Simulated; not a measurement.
# P2Ag6C8, RPBE: a self-consistent calculation at fixed positions

Program: an electronic-structure code (development build), plane waves with its own PAW datasets. The cell is a known structure type with other elements put in, then strained and with its atoms displaced. It was generated, and needn't be a real material.

## Input

Lengths are in Å, energies in eV and positions fractional. Keys for the starting density, mixing and convergence are left out.

```yaml
crystal:
  lattice:
    - [6.085615, -0.04722, -0.069297]
    - [-0.04722, 6.075055, -0.017999]
    - [-0.069297, -0.017999, 6.152863]
  atoms:
    - { symbol: P, position: [0.948298, 0.009752, 0.007274] }
    - { symbol: P, position: [0.484832, 0.496825, 0.529067] }
    - { symbol: Ag, position: [0.538018, 0.202875, 0.044058] }
    - { symbol: Ag, position: [0.731846, 0.022071, 0.476105] }
    - { symbol: Ag, position: [0.463741, 0.725777, 0.003449] }
    - { symbol: Ag, position: [0.272033, 0.003137, 0.529594] }
    - { symbol: Ag, position: [0.004867, 0.493839, 0.252639] }
    - { symbol: Ag, position: [0.009019, 0.540179, 0.76763] }
    - { symbol: C, position: [0.351563, 0.341466, 0.345838] }
    - { symbol: C, position: [0.840511, 0.162125, 0.162208] }
    - { symbol: C, position: [0.688556, 0.622858, 0.361037] }
    - { symbol: C, position: [0.151765, 0.866737, 0.158571] }
    - { symbol: C, position: [0.359813, 0.660287, 0.666757] }
    - { symbol: C, position: [0.870379, 0.843228, 0.814955] }
    - { symbol: C, position: [0.626824, 0.352089, 0.643814] }
    - { symbol: C, position: [0.163632, 0.132666, 0.829263] }
kpoints:
  mp_grid: { grid: [3, 3, 3], shift: [0.5, 0.5, 0.5] }
magnetization:
  spin_polarized: false
scf:
  occupations: { method: fermi_dirac }
  lower_state_search: "off"
hamiltonian:
  pseudopotentials: { kind: paw }
  xc: rpbe
basis:
  ecutwfc: 420
```

## Result

- Free energy: -49094.5308 eV per cell, -3068.4082 eV per atom (its zero depends on the PAW datasets)
- Energy extrapolated to zero smearing: -49094.3932 eV per cell
- Valence electrons: 156
- k-points at the start of the run: 14
- Spin: not polarised

Electrons near each atom are the smooth valence density's integral over a sphere (radii in Å: P 1.39, Ag 1.40, C 1.06). The spheres may overlap, only waves up to 11 Å⁻¹ are summed, and the values aren't ionic charges.

| Atom | Electrons |
|---|---|
| P 1 | 7.07 |
| P 2 | 7.85 |
| Ag 3 | 18.12 |
| Ag 4 | 17.99 |
| Ag 5 | 17.97 |
| Ag 6 | 18.06 |
| Ag 7 | 18.01 |
| Ag 8 | 18.03 |
| C 9 | 3.73 |
| C 10 | 4.23 |
| C 11 | 3.51 |
| C 12 | 3.53 |
| C 13 | 4.02 |
| C 14 | 3.84 |
| C 15 | 4.05 |
| C 16 | 3.46 |

Long-wave Fourier components of the smooth valence density, as its integral over the cell times exp(-iG·r), in electrons:

| h k l | d, Å | Re | Im |
|---|---|---|---|
| 0 0 1 | 6.152 | 0.08 | -3.37 |
| 1 0 0 | 6.084 | -3.57 | -0.47 |
| 0 1 0 | 6.074 | 2.81 | 0.71 |
| 1 0 -1 | 4.376 | -18.1 | -2.75 |
| 0 1 -1 | 4.336 | -5.64 | 4.21 |
| 1 -1 0 | 4.333 | -30.9 | -1.66 |
| 0 1 1 | 4.309 | -25.6 | 3.51 |
| 1 0 1 | 4.277 | -3.40 | 2.85 |
| 1 1 0 | 4.265 | -12.7 | 6.61 |
| 1 -1 -1 | 3.562 | -10.4 | -0.26 |
| 1 1 -1 | 3.539 | 1.84 | -0.27 |
| 1 -1 1 | 3.523 | -0.34 | 7.51 |
| 1 1 1 | 3.472 | 8.78 | 1.62 |
| 0 0 2 | 3.076 | 18.0 | -6.37 |

This state isn't known to be the ground state.
